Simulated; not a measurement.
# Ca4C6Tl2H2, PBE: a self-consistent calculation at fixed positions

Program: an electronic-structure code (development build), plane waves with its own PAW datasets. The cell is a known structure type with other elements put in, then strained and with its atoms displaced. It was generated, and needn't be a real material.

## Input

Lengths are in Å, energies in eV and positions fractional. Keys for the starting density, mixing and convergence are left out.

```yaml
crystal:
  lattice:
    - [7.225787, 0.067417, 0.057486]
    - [0.067417, 7.511365, 0.002231]
    - [0.031607, 0.001227, 4.109801]
  atoms:
    - { symbol: Ca, position: [0.176619, 0.672923, 0.51003] }
    - { symbol: Ca, position: [0.318828, 0.172004, 0.471685] }
    - { symbol: Ca, position: [0.820606, 0.324317, 0.508269] }
    - { symbol: Ca, position: [0.685597, 0.813182, 0.511778] }
    - { symbol: C, position: [0.633837, 0.133884, 0.984123] }
    - { symbol: C, position: [0.849501, 0.639834, 0.014024] }
    - { symbol: C, position: [0.369556, 0.858603, 0.00531] }
    - { symbol: C, position: [0.139118, 0.362687, 0.97325] }
    - { symbol: C, position: [0.998492, 0.504405, 0.006281] }
    - { symbol: C, position: [0.489874, 0.992178, 0.996731] }
    - { symbol: Tl, position: [0.991904, 0.997393, 0.000582] }
    - { symbol: Tl, position: [0.496204, 0.498685, 0.987159] }
    - { symbol: H, position: [0.006761, 0.006789, 0.48875] }
    - { symbol: H, position: [0.491817, 0.503607, 0.464681] }
kpoints:
  mp_grid: { grid: [3, 3, 5], shift: [0.0, 0.0, 0.0] }
magnetization:
  spin_polarized: false
scf:
  occupations: { method: fermi_dirac }
  lower_state_search: "off"
hamiltonian:
  pseudopotentials: { kind: paw }
  xc: pbe
basis:
  ecutwfc: 420
```

## Result

- Free energy: -31689.1481 eV per cell, -2263.5106 eV per atom (its zero depends on the PAW datasets)
- Energy extrapolated to zero smearing: -31689.0994 eV per cell
- Valence electrons: 92
- k-points at the start of the run: 23
- Spin: not polarised

Electrons near each atom are the smooth valence density's integral over a sphere (radii in Å: Ca 1.40, C 1.06, Tl 1.40, H 0.66). The spheres may overlap, only waves up to 11 Å⁻¹ are summed, and the values aren't ionic charges.

| Atom | Electrons |
|---|---|
| Ca 1 | 8.40 |
| Ca 2 | 8.40 |
| Ca 3 | 8.39 |
| Ca 4 | 8.41 |
| C 5 | 3.69 |
| C 6 | 3.77 |
| C 7 | 3.99 |
| C 8 | 3.75 |
| C 9 | 4.17 |
| C 10 | 4.34 |
| Tl 11 | 11.39 |
| Tl 12 | 11.40 |
| H 13 | 0.62 |
| H 14 | 0.62 |

Long-wave Fourier components of the smooth valence density, as its integral over the cell times exp(-iG·r), in electrons:

| h k l | d, Å | Re | Im |
|---|---|---|---|
| 0 1 0 | 7.510 | -0.47 | 0.77 |
| 1 0 0 | 7.224 | 0.07 | 0.42 |
| 1 1 0 | 5.255 | 3.56 | 0.17 |
| 1 -1 0 | 5.160 | 4.88 | 0.09 |
| 0 0 1 | 4.109 | 7.13 | 0.98 |
| 0 2 0 | 3.755 | 6.03 | -0.54 |
| 2 0 0 | 3.612 | 4.72 | 1.60 |
| 0 1 1 | 3.606 | -0.15 | -0.95 |
| 0 1 -1 | 3.604 | 1.14 | 1.34 |
| 1 0 1 | 3.596 | -1.93 | 0.00 |
| 1 0 -1 | 3.548 | 0.31 | 0.19 |
| 1 2 0 | 3.357 | -9.37 | -0.81 |
| 1 -2 0 | 3.307 | 9.35 | -1.09 |
| 2 1 0 | 3.279 | 8.88 | 0.93 |

This state isn't known to be the ground state.
